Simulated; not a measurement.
# Bi2Cd2I2Se4, PBE: a self-consistent calculation at fixed positions

Program: an electronic-structure code (development build), plane waves with its own PAW datasets. The cell is strained, with displaced atoms. It was generated, and needn't be a real material.

## Input

Lengths are in Å, energies in eV and positions fractional. Keys for the starting density, mixing and convergence are left out.

```yaml
crystal:
  lattice:
    - [-0.060082, 4.273293, -0.033436]
    - [6.872881, -2.23453, -0.021202]
    - [0.213445, 0.079049, -10.246454]
  atoms:
    - { symbol: Bi, position: [0.315046, 0.582303, 0.318444] }
    - { symbol: Bi, position: [0.722999, 0.435798, 0.676054] }
    - { symbol: Cd, position: [0.967022, 0.997946, 0.497999] }
    - { symbol: Cd, position: [0.009834, 0.029066, 0.003481] }
    - { symbol: I, position: [0.35188, 0.706922, 0.927496] }
    - { symbol: I, position: [0.646758, 0.266403, 0.073407] }
    - { symbol: Se, position: [0.952147, 0.843216, 0.255236] }
    - { symbol: Se, position: [0.092062, 0.160898, 0.750454] }
    - { symbol: Se, position: [0.340906, 0.729181, 0.55181] }
    - { symbol: Se, position: [0.614234, 0.286861, 0.449636] }
kpoints:
  mp_grid: { grid: [5, 3, 2], shift: [0.0, 0.5, 0.5] }
magnetization:
  spin_polarized: false
scf:
  occupations: { method: fermi_dirac }
  lower_state_search: "off"
hamiltonian:
  pseudopotentials: { kind: paw }
  xc: pbe
basis:
  ecutwfc: 420
```

## Result

- Free energy: -78208.3215 eV per cell, -7820.8322 eV per atom (its zero depends on the PAW datasets)
- Energy extrapolated to zero smearing: -78208.3211 eV per cell
- Valence electrons: 168
- k-points at the start of the run: 15
- Spin: not polarised

Electrons near each atom are the smooth valence density's integral over a sphere (radii in Å: Bi 1.40, Cd 1.40, I 1.40, Se 1.40). The spheres may overlap, only waves up to 11 Å⁻¹ are summed, and the values aren't ionic charges.

| Atom | Electrons |
|---|---|
| Bi 1 | 12.69 |
| Bi 2 | 12.69 |
| Cd 3 | 18.59 |
| Cd 4 | 18.65 |
| I 5 | 15.07 |
| I 6 | 15.12 |
| Se 7 | 14.98 |
| Se 8 | 14.94 |
| Se 9 | 15.03 |
| Se 10 | 15.04 |

Long-wave Fourier components of the smooth valence density, as its integral over the cell times exp(-iG·r), in electrons:

| h k l | d, Å | Re | Im |
|---|---|---|---|
| 0 0 1 | 10.244 | -12.8 | -0.77 |
| 0 1 0 | 6.838 | 18.2 | -2.13 |
| 0 1 1 | 5.759 | 21.0 | -6.64 |
| 0 1 -1 | 5.619 | -3.26 | -2.79 |
| 0 0 2 | 5.122 | 31.2 | -0.06 |
| 0 1 2 | 4.153 | 9.95 | -4.79 |
| 1 -1 0 | 4.111 | 16.6 | 0.76 |
| 0 1 -2 | 4.048 | 34.3 | -2.02 |
| 1 0 0 | 4.044 | 16.7 | -2.64 |
| 1 -1 1 | 3.825 | -8.48 | 2.96 |
| 1 -1 -1 | 3.806 | 10.9 | 3.86 |
| 1 0 1 | 3.792 | 12.8 | -1.88 |
| 1 0 -1 | 3.733 | -3.89 | -3.57 |
| 0 2 0 | 3.419 | -13.5 | -7.10 |

This state isn't known to be the ground state.
